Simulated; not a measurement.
# Ag, PBE0: a self-consistent calculation at fixed positions

Program: an electronic-structure code (development build), plane waves with its own PAW datasets. The cell is a known structure type with other elements put in, at an estimated volume. It was generated, and needn't be a real material.

## Input

Lengths are in Å, energies in eV and positions fractional. Keys for the starting density, mixing and convergence are left out.

```yaml
crystal:
  lattice:
    - [-1.691508, 1.691508, 1.691508]
    - [1.691508, -1.691508, 1.691508]
    - [1.691508, 1.691508, -1.691508]
  atoms:
    - { symbol: Ag, position: [0.0, 0.0, 0.0] }
kpoints:
  mp_grid: { grid: [5, 5, 5], shift: [0, 0, 0] }
magnetization:
  spin_polarized: false
scf:
  occupations: { method: gaussian, width: 0.0154 }
hamiltonian:
  pseudopotentials: { kind: paw }
  xc: pbe0
basis:
  ecutwfc: 420
```

## Result

The hybrid ran on the mesh above. Its free energy and density were then corrected to a 7×7×7 mesh, by adding the change that a PBE run showed between the two meshes.

- Free energy: -7593.0714 eV per cell, -7593.0714 eV per atom (its zero depends on the PAW datasets)
- Valence electrons: 19
- k-points at the start of the run: 10
- Spin: not polarised

Electrons near each atom are the smooth valence density's integral over a sphere (radii in Å: Ag 1.40). The spheres may overlap, only waves up to 11 Å⁻¹ are summed, and the values aren't ionic charges.

| Atom | Electrons |
|---|---|
| Ag 1 | 17.99 |

Long-wave Fourier components of the smooth valence density, as its integral over the cell times exp(-iG·r), in electrons:

| h k l | d, Å | Re | Im |
|---|---|---|---|
| 1 0 0 | 2.392 | 10.4 | 0.00 |
| 0 0 1 | 2.392 | 10.4 | 0.00 |
| 0 1 0 | 2.392 | 10.4 | 0.00 |
| 0 1 -1 | 2.392 | 10.4 | 0.00 |
| 1 0 -1 | 2.392 | 10.4 | 0.00 |
| 1 -1 0 | 2.392 | 10.4 | 0.00 |
| 1 1 -1 | 1.692 | 6.46 | 0.00 |
| 1 -1 1 | 1.692 | 6.46 | 0.00 |
| 1 -1 -1 | 1.692 | 6.46 | 0.00 |
| 0 1 1 | 1.381 | 4.13 | 0.00 |
| 0 1 -2 | 1.381 | 4.13 | 0.00 |
| 0 2 -1 | 1.381 | 4.13 | 0.00 |
| 1 0 1 | 1.381 | 4.13 | 0.00 |
| 1 0 -2 | 1.381 | 4.13 | 0.00 |

This state isn't known to be the ground state.
